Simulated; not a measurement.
# Sb4V2O10, PBE: a self-consistent calculation at fixed positions

Program: an electronic-structure code (development build), plane waves with its own PAW datasets. The cell is disordered. It was generated, and needn't be a real material.

## Input

Lengths are in Å, energies in eV and positions fractional. Keys for the starting density, mixing and convergence are left out.

```yaml
crystal:
  lattice:
    - [6.565586, 1.349233, 0.900993]
    - [-1.306525, 5.545927, -0.434472]
    - [0.480781, 0.356584, 6.756454]
  atoms:
    - { symbol: Sb, position: [0.442957, 0.854889, 0.722654] }
    - { symbol: Sb, position: [0.804715, 0.264318, 0.932631] }
    - { symbol: Sb, position: [0.139355, 0.292876, 0.426889] }
    - { symbol: Sb, position: [0.58189, 0.168111, 0.361819] }
    - { symbol: V, position: [0.276083, 0.824807, 0.187853] }
    - { symbol: V, position: [0.82174, 0.668617, 0.411289] }
    - { symbol: O, position: [0.198976, 0.53915, 0.894378] }
    - { symbol: O, position: [0.319494, 0.26712, 0.717465] }
    - { symbol: O, position: [0.155206, 0.210937, 0.997068] }
    - { symbol: O, position: [0.065779, 0.929527, 0.63707] }
    - { symbol: O, position: [0.603705, 0.583324, 0.139645] }
    - { symbol: O, position: [0.436623, 0.573327, 0.426339] }
    - { symbol: O, position: [0.936051, 0.0439, 0.194855] }
    - { symbol: O, position: [0.815942, 0.08149, 0.590453] }
    - { symbol: O, position: [0.039402, 0.83401, 0.924283] }
    - { symbol: O, position: [0.592666, 0.426897, 0.702485] }
kpoints:
  mp_grid: { grid: [3, 3, 3], shift: [0.5, 0.5, 0.5] }
magnetization:
  spin_polarized: false
scf:
  occupations: { method: fermi_dirac, width: 0.0216 }
  lower_state_search: "off"
hamiltonian:
  pseudopotentials: { kind: paw }
  xc: pbe
basis:
  ecutwfc: 420
```

## Result

- Free energy: -37402.9474 eV per cell, -2337.6842 eV per atom (its zero depends on the PAW datasets)
- Energy extrapolated to zero smearing: -37402.9317 eV per cell
- Valence electrons: 146
- k-points at the start of the run: 14
- Spin: not polarised

Electrons near each atom are the smooth valence density's integral over a sphere (radii in Å: Sb 1.40, V 1.40, O 0.95). The spheres may overlap, only waves up to 11 Å⁻¹ are summed, and the values aren't ionic charges.

| Atom | Electrons |
|---|---|
| Sb 1 | 12.70 |
| Sb 2 | 12.62 |
| Sb 3 | 12.76 |
| Sb 4 | 12.85 |
| V 5 | 11.41 |
| V 6 | 11.40 |
| O 7 | 5.27 |
| O 8 | 5.31 |
| O 9 | 5.27 |
| O 10 | 5.30 |
| O 11 | 5.35 |
| O 12 | 5.40 |
| O 13 | 5.39 |
| O 14 | 5.41 |
| O 15 | 5.23 |
| O 16 | 5.35 |

Long-wave Fourier components of the smooth valence density, as its integral over the cell times exp(-iG·r), in electrons:

| h k l | d, Å | Re | Im |
|---|---|---|---|
| 0 0 1 | 6.625 | -11.5 | -2.07 |
| 1 0 0 | 6.606 | -1.48 | -3.93 |
| 0 1 0 | 5.707 | 7.47 | -9.56 |
| 1 0 1 | 5.266 | 13.6 | -7.39 |
| 0 1 -1 | 4.397 | -2.36 | 0.09 |
| 1 -1 0 | 4.385 | -0.77 | 3.44 |
| 1 1 0 | 4.255 | 16.8 | -9.34 |
| 0 1 1 | 4.254 | 2.61 | 3.49 |
| 1 0 -1 | 4.251 | 5.84 | -1.73 |
| 1 -1 1 | 3.972 | -17.5 | -3.16 |
| 1 1 1 | 3.775 | 19.8 | -6.31 |
| 1 1 -1 | 3.412 | 17.3 | -10.6 |
| 1 -1 -1 | 3.406 | -8.64 | 4.04 |
| 0 0 2 | 3.312 | -0.72 | 13.7 |

This state isn't known to be the ground state.
